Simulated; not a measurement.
# Si2FeMoPrC, PBE: a self-consistent calculation at fixed positions

Program: an electronic-structure code (development build), plane waves with its own PAW datasets. The cell is a crystal's, with a point defect. It was generated, and needn't be a real material.

## Input

Lengths are in Å, energies in eV and positions fractional. Keys for the starting density, mixing and convergence are left out.

```yaml
crystal:
  lattice:
    - [4.192773, -0.021205, 0.040162]
    - [-0.021205, 4.152132, -0.032446]
    - [0.051556, -0.04165, 5.464861]
  atoms:
    - { symbol: Si, position: [0.489183, 0.509438, 0.281602] }
    - { symbol: Si, position: [0.504431, 0.509881, 0.718799] }
    - { symbol: Fe, position: [0.01114, 0.482585, 0.003311] }
    - { symbol: Mo, position: [0.495165, 0.001288, 0.000822] }
    - { symbol: Pr, position: [0.004366, 0.001639, 0.499158] }
    - { symbol: C, position: [0.002472, 0.992587, 0.004408] }
kpoints:
  mp_grid: { grid: [4, 4, 4], shift: [0.0, 0.5, 0.0] }
magnetization:
  spin_polarized: false
scf:
  occupations: { method: fermi_dirac }
  lower_state_search: "off"
hamiltonian:
  pseudopotentials: { kind: paw }
  xc: pbe
basis:
  ecutwfc: 420
```

## Result

- Free energy: -17895.4833 eV per cell, -2982.5805 eV per atom (its zero depends on the PAW datasets)
- Energy extrapolated to zero smearing: -17895.2383 eV per cell
- Valence electrons: 55
- k-points at the start of the run: 32
- Spin: not polarised

Electrons near each atom are the smooth valence density's integral over a sphere (radii in Å: Si 1.40, Fe 1.40, Mo 1.40, Pr 1.40, C 1.06). The spheres may overlap, only waves up to 11 Å⁻¹ are summed, and the values aren't ionic charges.

| Atom | Electrons |
|---|---|
| Si 1 | 3.53 |
| Si 2 | 3.51 |
| Fe 3 | 15.92 |
| Mo 4 | 12.95 |
| Pr 5 | 10.41 |
| C 6 | 3.81 |

Long-wave Fourier components of the smooth valence density, as its integral over the cell times exp(-iG·r), in electrons:

| h k l | d, Å | Re | Im |
|---|---|---|---|
| 0 0 1 | 5.464 | 18.4 | -0.51 |
| 1 0 0 | 4.192 | 10.1 | -1.62 |
| 0 1 0 | 4.152 | 3.84 | -1.23 |
| 1 0 1 | 3.357 | 0.07 | -1.30 |
| 0 1 -1 | 3.330 | -6.74 | -1.35 |
| 1 0 -1 | 3.296 | 0.51 | -0.65 |
| 0 1 1 | 3.281 | -6.76 | -1.14 |
| 1 -1 0 | 2.965 | -9.04 | 1.70 |
| 1 1 0 | 2.935 | -9.23 | -0.84 |
| 0 0 2 | 2.732 | 23.0 | -0.58 |
| 1 -1 1 | 2.633 | -19.7 | 1.75 |
| 1 1 1 | 2.588 | -19.5 | -0.17 |
| 1 1 -1 | 2.583 | -19.5 | -0.51 |
| 1 -1 -1 | 2.580 | -19.4 | 1.38 |

This state isn't known to be the ground state.
